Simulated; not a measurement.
# Ge2TmFe2OsHf, r2SCAN +U: a self-consistent calculation at fixed positions

Program: an electronic-structure code (development build), plane waves with its own PAW datasets. The cell is a stack of two films. It was generated, and needn't be a real material.

## Input

Lengths are in Å, energies in eV and positions fractional. Keys for the starting density, mixing and convergence are left out.

```yaml
crystal:
  lattice:
    - [3.62995, -0.0004, 0.000168]
    - [0.0004, -3.628328, -0.000323]
    - [0.000447, 0.00086, 9.655684]
  atoms:
    - { symbol: Ge, position: [0.950681, 0.624371, 0.415231] }
    - { symbol: Ge, position: [0.921248, 0.650411, 0.091688] }
    - { symbol: Tm, position: [0.511596, 0.173997, 0.251528], spin: 2.0 }
    - { symbol: Fe, position: [0.977065, 0.112977, 0.597612], spin: 4.0 }
    - { symbol: Fe, position: [0.420277, 0.591816, 0.576598], spin: 4.0 }
    - { symbol: Os, position: [0.868342, 0.419497, 0.776486], spin: 2.0 }
    - { symbol: Hf, position: [0.377106, 0.958035, 0.947441] }
kpoints:
  mp_grid: { grid: [5, 5, 2], shift: [0.5, 0.5, 0.0] }
magnetization:
  spin_polarized: true
scf:
  occupations: { method: fermi_dirac }
hamiltonian:
  pseudopotentials: { kind: paw }
  xc: r2scan
  hubbard:
    projectors: all-electron-ortho-atomic
    sites:
      - { species: Fe, l: d, u_eff: 5.94 }
      - { species: Os, l: d, u_eff: 0.66 }
      - { species: Tm, l: f, u_eff: 6.81 }
basis:
  ecutwfc: 500
```

## Result

- Free energy: -57622.7005 eV per cell, -8231.8144 eV per atom (its zero depends on the PAW datasets)
- Energy extrapolated to zero smearing: -57622.6473 eV per cell
- Valence electrons: 125
- k-points at the start of the run: 26
- Spin: collinear
- Total spin moment of the cell: about 8.4 μB

Electrons near each atom are the smooth valence density's integral over a sphere (radii in Å: Ge 1.40, Tm 1.40, Fe 1.40, Os 1.40, Hf 1.40). The spheres may overlap, only waves up to 11 Å⁻¹ are summed, and the values aren't ionic charges. The spin moments are the program's own, from other spheres that don't overlap.

| Atom | Electrons | Spin moment, μB |
|---|---|---|
| Ge 1 | 13.33 | -0.09 |
| Ge 2 | 13.31 | -0.03 |
| Tm 3 | 20.77 | 2.08 |
| Fe 4 | 16.17 | 2.87 |
| Fe 5 | 15.72 | 2.99 |
| Os 6 | 14.97 | -0.06 |
| Hf 7 | 23.94 | 0.06 |

Long-wave Fourier components of the smooth valence density, as its integral over the cell times exp(-iG·r), in electrons:

| h k l | d, Å | Re | Im |
|---|---|---|---|
| 0 0 1 | 9.656 | -0.78 | 2.94 |
| 0 0 2 | 4.828 | 9.07 | -6.97 |
| 1 0 0 | 3.630 | -2.60 | -0.11 |
| 0 1 0 | 3.628 | 2.22 | -0.55 |
| 1 0 1 | 3.398 | -8.52 | 5.14 |
| 1 0 -1 | 3.398 | -16.6 | -17.0 |
| 0 1 -1 | 3.397 | 20.0 | 8.29 |
| 0 1 1 | 3.396 | 16.7 | 2.45 |
| 0 0 3 | 3.219 | 6.06 | 25.8 |
| 1 0 2 | 2.901 | 9.74 | -23.8 |
| 1 0 -2 | 2.901 | 2.14 | -8.06 |
| 0 1 -2 | 2.901 | 6.88 | 22.0 |
| 0 1 2 | 2.900 | 3.48 | 35.2 |
| 1 1 0 | 2.567 | -11.8 | -6.28 |

This state isn't known to be the ground state. An open f shell has many self-consistent states, and a run often ends in a higher one.
